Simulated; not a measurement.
# Y2Te2, a composed functional: a self-consistent calculation at fixed positions

Program: an electronic-structure code (development build), plane waves with its own PAW datasets. The cell is strained, with displaced atoms. It was generated, and needn't be a real material.

## Input

Lengths are in Å, energies in eV and positions fractional. Keys for the starting density, mixing and convergence are left out.

```yaml
crystal:
  lattice:
    - [-3.108634, 0.061605, 2.976239]
    - [3.394354, -0.136307, 3.261958]
    - [-0.197911, 6.046626, -0.074702]
  atoms:
    - { symbol: "Y", position: [0.986613, 0.002882, 0.991243] }
    - { symbol: "Y", position: [0.486253, 0.511466, 0.509927] }
    - { symbol: Te, position: [0.990737, 0.991539, 0.491215] }
    - { symbol: Te, position: [0.513019, 0.513723, 0.007035] }
kpoints:
  mp_grid: { grid: [3, 3, 2], shift: [0, 0, 0] }
magnetization:
  spin_polarized: false
scf:
  occupations: { method: fermi_dirac }
hamiltonian:
  pseudopotentials: { kind: paw }
  xc:
    exchange: pbe
    correlation: pbe
    exx: { coeff: 0.231, omega: 0.184 }
basis:
  ecutwfc: 420
```

## Result

The hybrid ran on the mesh above. Its free energy and density were then corrected to a 4×4×3 mesh, by adding the change that a PBE run showed between the two meshes.

- Free energy: -21675.6053 eV per cell, -5418.9013 eV per atom (its zero depends on the PAW datasets)
- Valence electrons: 54
- k-points at the start of the run: 10
- Spin: not polarised

Electrons near each atom are the smooth valence density's integral over a sphere (radii in Å: Y 1.40, Te 1.40). The spheres may overlap, only waves up to 11 Å⁻¹ are summed, and the values aren't ionic charges.

| Atom | Electrons |
|---|---|
| Y 1 | 8.79 |
| Y 2 | 8.78 |
| Te 3 | 14.26 |
| Te 4 | 14.26 |

Long-wave Fourier components of the smooth valence density, as its integral over the cell times exp(-iG·r), in electrons:

| h k l | d, Å | Re | Im |
|---|---|---|---|
| 0 0 1 | 6.037 | 0.01 | -0.34 |
| 0 1 0 | 4.697 | 0.05 | 2.19 |
| 1 0 0 | 4.299 | 0.02 | 1.69 |
| 0 1 -1 | 3.820 | -9.45 | -0.06 |
| 0 1 1 | 3.604 | -9.19 | -0.38 |
| 1 0 1 | 3.547 | -9.11 | 1.15 |
| 1 0 -1 | 3.458 | -9.16 | 1.45 |
| 1 -1 0 | 3.237 | 31.2 | 1.58 |
| 1 1 0 | 3.109 | 29.9 | -0.11 |
| 0 0 2 | 3.018 | 28.9 | 0.13 |
| 1 -1 1 | 2.929 | -0.03 | -0.61 |
| 1 1 -1 | 2.787 | -0.04 | -1.87 |
| 1 -1 -1 | 2.782 | 0.11 | 0.05 |
| 1 1 1 | 2.742 | -0.10 | -2.45 |

This state isn't known to be the ground state.
